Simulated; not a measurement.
# CsF6Bi, r2SCAN: a self-consistent calculation at fixed positions

Program: an electronic-structure code (development build), plane waves with its own PAW datasets. The cell is strained, with displaced atoms. It was generated, and needn't be a real material.

## Input

Lengths are in Å, energies in eV and positions fractional. Keys for the starting density, mixing and convergence are left out.

```yaml
crystal:
  lattice:
    - [3.973352, 2.219294, 2.737601]
    - [-3.944369, 2.249792, 2.670619]
    - [0.040904, -4.489747, 2.721251]
  atoms:
    - { symbol: Cs, position: [0.503063, 0.494969, 0.501714] }
    - { symbol: F, position: [0.719985, 0.785651, 0.105112] }
    - { symbol: F, position: [0.109155, 0.72014, 0.789117] }
    - { symbol: F, position: [0.790192, 0.100606, 0.719367] }
    - { symbol: F, position: [0.287584, 0.209692, 0.889795] }
    - { symbol: F, position: [0.895765, 0.283863, 0.221696] }
    - { symbol: F, position: [0.204001, 0.900385, 0.288082] }
    - { symbol: Bi, position: [0.996938, 0.996043, 0.001116] }
kpoints:
  mp_grid: { grid: [4, 4, 4], shift: [0.5, 0.0, 0.0] }
magnetization:
  spin_polarized: false
scf:
  occupations: { method: fermi_dirac }
  lower_state_search: "off"
hamiltonian:
  pseudopotentials: { kind: paw }
  xc: r2scan
basis:
  ecutwfc: 500
```

## Result

- Free energy: -22956.7931 eV per cell, -2869.5991 eV per atom (its zero depends on the PAW datasets)
- Energy extrapolated to zero smearing: -22956.7931 eV per cell
- Valence electrons: 66
- k-points at the start of the run: 32
- Spin: not polarised

Electrons near each atom are the smooth valence density's integral over a sphere (radii in Å: Cs 1.40, F 0.96, Bi 1.40). The spheres may overlap, only waves up to 11 Å⁻¹ are summed, and the values aren't ionic charges.

| Atom | Electrons |
|---|---|
| Cs 1 | 6.69 |
| F 2 | 6.79 |
| F 3 | 6.77 |
| F 4 | 6.76 |
| F 5 | 6.75 |
| F 6 | 6.75 |
| F 7 | 6.76 |
| Bi 8 | 13.80 |

Long-wave Fourier components of the smooth valence density, as the integral over the cell of the density times exp(-iG·r), in electrons:

| h k l | d, Å | Re | Im |
|---|---|---|---|
| 1 0 0 | 5.247 | 16.3 | 0.28 |
| 0 0 1 | 5.194 | 15.5 | 0.12 |
| 0 1 0 | 5.192 | 16.4 | 0.11 |
| 1 -1 0 | 3.958 | 11.6 | -0.78 |
| 0 1 -1 | 3.914 | 11.0 | 0.54 |
| 1 0 -1 | 3.888 | 9.93 | 0.94 |
| 1 0 1 | 3.522 | 15.4 | -0.45 |
| 1 1 0 | 3.471 | 15.4 | 0.52 |
| 0 1 1 | 3.470 | 14.9 | 0.94 |
| 1 -1 1 | 3.174 | 11.6 | -0.32 |
| 1 -1 -1 | 3.123 | 11.8 | 0.09 |
| 1 1 -1 | 3.101 | 11.5 | 0.82 |
| 1 1 1 | 2.709 | -19.3 | 0.76 |
| 2 0 0 | 2.623 | -6.72 | 0.22 |

This state isn't known to be the ground state.
